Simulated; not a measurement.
# Ti2F2Cl2H2, r2SCAN +U: a self-consistent calculation at fixed positions

Program: an electronic-structure code (development build), plane waves with its own PAW datasets. The cell is a known structure type with other elements put in, at an estimated volume. It was generated, and needn't be a real material.

## Input

Lengths are in Å, energies in eV and positions fractional. Keys for the starting density, mixing and convergence are left out.

```yaml
crystal:
  lattice:
    - [3.48474157, 0.0, 0.0]
    - [-1.74237078, 3.01787478, 0.0]
    - [0.0, 0.0, 9.7278566]
  atoms:
    - { symbol: Ti, position: [0.3333, 0.6667, 0.00791], spin: 1.0 }
    - { symbol: Ti, position: [0.6666, 0.3333, 0.50791], spin: 1.0 }
    - { symbol: F, position: [0.0, 0.0, 0.0892], spin: 0.0 }
    - { symbol: F, position: [0.0, 0.0, 0.5892], spin: 0.0 }
    - { symbol: Cl, position: [0.3333, 0.6667, 0.3433], spin: 0.0 }
    - { symbol: Cl, position: [0.6666, 0.3333, 0.8433], spin: 0.0 }
    - { symbol: H, position: [0.0, 0.0, 0.18], spin: 0.0 }
    - { symbol: H, position: [0.0, 0.0, 0.68], spin: 0.0 }
kpoints:
  mp_grid: { grid: [6, 6, 2], shift: [0.0, 0.0, 0.5] }
magnetization:
  spin_polarized: true
scf:
  occupations: { method: fermi_dirac }
hamiltonian:
  pseudopotentials: { kind: paw }
  xc: r2scan
  hubbard: { projectors: atomic, sites: [{ species: Ti, l: d, u_eff: 2.02 }] }
basis:
  ecutwfc: 500
```

## Result

- Free energy: -8825.4530 eV per cell, -1103.1816 eV per atom (its zero depends on the PAW datasets)
- Energy extrapolated to zero smearing: -8825.4330 eV per cell
- Valence electrons: 54
- k-points at the start of the run: 21
- Spin: collinear
- Total spin moment of the cell: about 6.0 μB

Electrons near each atom are the smooth valence density's integral over a sphere (radii in Å: Ti 1.40, F 0.96, Cl 1.28, H 0.66). The spheres may overlap, only waves up to 11 Å⁻¹ are summed, and the values aren't ionic charges. The spin moments are the program's own, from other spheres that don't overlap.

| Atom | Electrons | Spin moment, μB |
|---|---|---|
| Ti 1 | 11.13 | 1.80 |
| Ti 2 | 11.13 | 1.80 |
| F 3 | 6.97 | 0.02 |
| F 4 | 6.97 | 0.02 |
| Cl 5 | 6.35 | 0.04 |
| Cl 6 | 6.35 | 0.04 |
| H 7 | 1.30 | 0.01 |
| H 8 | 1.30 | 0.01 |

Long-wave Fourier components of the smooth valence density, as its integral over the cell times exp(-iG·r), in electrons:

| h k l | d, Å | Re | Im |
|---|---|---|---|
| 0 0 2 | 4.864 | 19.7 | -4.27 |
| 0 1 0 | 3.018 | 0.52 | 0.00 |
| 1 0 0 | 3.018 | 0.51 | 0.00 |
| 1 -1 0 | 3.018 | 0.51 | 0.00 |
| 0 1 1 | 2.882 | 5.42 | 9.46 |
| 0 1 -1 | 2.882 | -5.42 | 9.46 |
| 1 0 1 | 2.882 | -5.42 | -9.46 |
| 1 0 -1 | 2.882 | 5.42 | -9.46 |
| 1 -1 1 | 2.882 | 5.42 | 9.46 |
| 1 -1 -1 | 2.882 | -5.42 | 9.46 |
| 0 1 2 | 2.564 | -1.74 | -11.3 |
| 0 1 -2 | 2.564 | -1.74 | 11.3 |
| 1 0 2 | 2.564 | -1.74 | -11.3 |
| 1 0 -2 | 2.564 | -1.74 | 11.3 |

This state isn't known to be the ground state.
